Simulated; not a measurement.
# S4K2Co2, r2SCAN: a self-consistent calculation at fixed positions

Program: an electronic-structure code (development build), plane waves with its own PAW datasets. The cell is a known structure type with other elements put in, at an estimated volume. It was generated, and needn't be a real material.

## Input

Lengths are in Å, energies in eV and positions fractional. Keys for the starting density, mixing and convergence are left out.

```yaml
crystal:
  lattice:
    - [4.259745, 0.0, 0.0]
    - [0.0, 4.259745, 0.0]
    - [0.0, 0.0, 8.839167]
  atoms:
    - { symbol: S, position: [0.75, 0.25, 0.0] }
    - { symbol: S, position: [0.25, 0.75, 0.0] }
    - { symbol: K, position: [0.25, 0.25, 0.6598] }
    - { symbol: K, position: [0.75, 0.75, 0.3402] }
    - { symbol: Co, position: [0.25, 0.25, 0.0768] }
    - { symbol: Co, position: [0.75, 0.75, 0.9232] }
    - { symbol: S, position: [0.25, 0.25, 0.3188] }
    - { symbol: S, position: [0.75, 0.75, 0.6812] }
kpoints:
  mp_grid: { grid: [4, 4, 2], shift: [0.5, 0.5, 0.5] }
magnetization:
  spin_polarized: false
scf:
  occupations: { method: fermi_dirac }
  lower_state_search: "off"
hamiltonian:
  pseudopotentials: { kind: paw }
  xc: r2scan
basis:
  ecutwfc: 500
```

## Result

- Free energy: -16976.0684 eV per cell, -2122.0085 eV per atom (its zero depends on the PAW datasets)
- Energy extrapolated to zero smearing: -16975.9154 eV per cell
- Valence electrons: 76
- k-points at the start of the run: 3
- Spin: not polarised

Electrons near each atom are the smooth valence density's integral over a sphere (radii in Å: S 1.32, K 1.40, Co 1.39). The spheres may overlap, only waves up to 11 Å⁻¹ are summed, and the values aren't ionic charges.

| Atom | Electrons |
|---|---|
| S 1 | 5.57 |
| S 2 | 5.57 |
| K 3 | 7.91 |
| K 4 | 7.91 |
| Co 5 | 17.23 |
| Co 6 | 17.23 |
| S 7 | 5.37 |
| S 8 | 5.37 |

Long-wave Fourier components of the smooth valence density, as its integral over the cell times exp(-iG·r), in electrons:

| h k l | d, Å | Re | Im |
|---|---|---|---|
| 0 0 1 | 8.839 | 26.2 | 0.00 |
| 0 0 2 | 4.420 | 13.5 | 0.00 |
| 0 1 1 | 3.837 | -9.44 | 0.00 |
| 0 1 -1 | 3.837 | 9.44 | 0.00 |
| 1 0 1 | 3.837 | -9.44 | 0.00 |
| 1 0 -1 | 3.837 | 9.44 | 0.00 |
| 0 1 2 | 3.067 | -26.1 | 0.00 |
| 0 1 -2 | 3.067 | 26.1 | 0.00 |
| 1 0 2 | 3.067 | -26.1 | 0.00 |
| 1 0 -2 | 3.067 | 26.1 | 0.00 |
| 1 1 0 | 3.012 | -35.3 | 0.00 |
| 1 -1 0 | 3.012 | 35.3 | 0.00 |
| 0 0 3 | 2.946 | 23.1 | 0.00 |
| 1 1 1 | 2.851 | -9.77 | 0.00 |

This state isn't known to be the ground state.
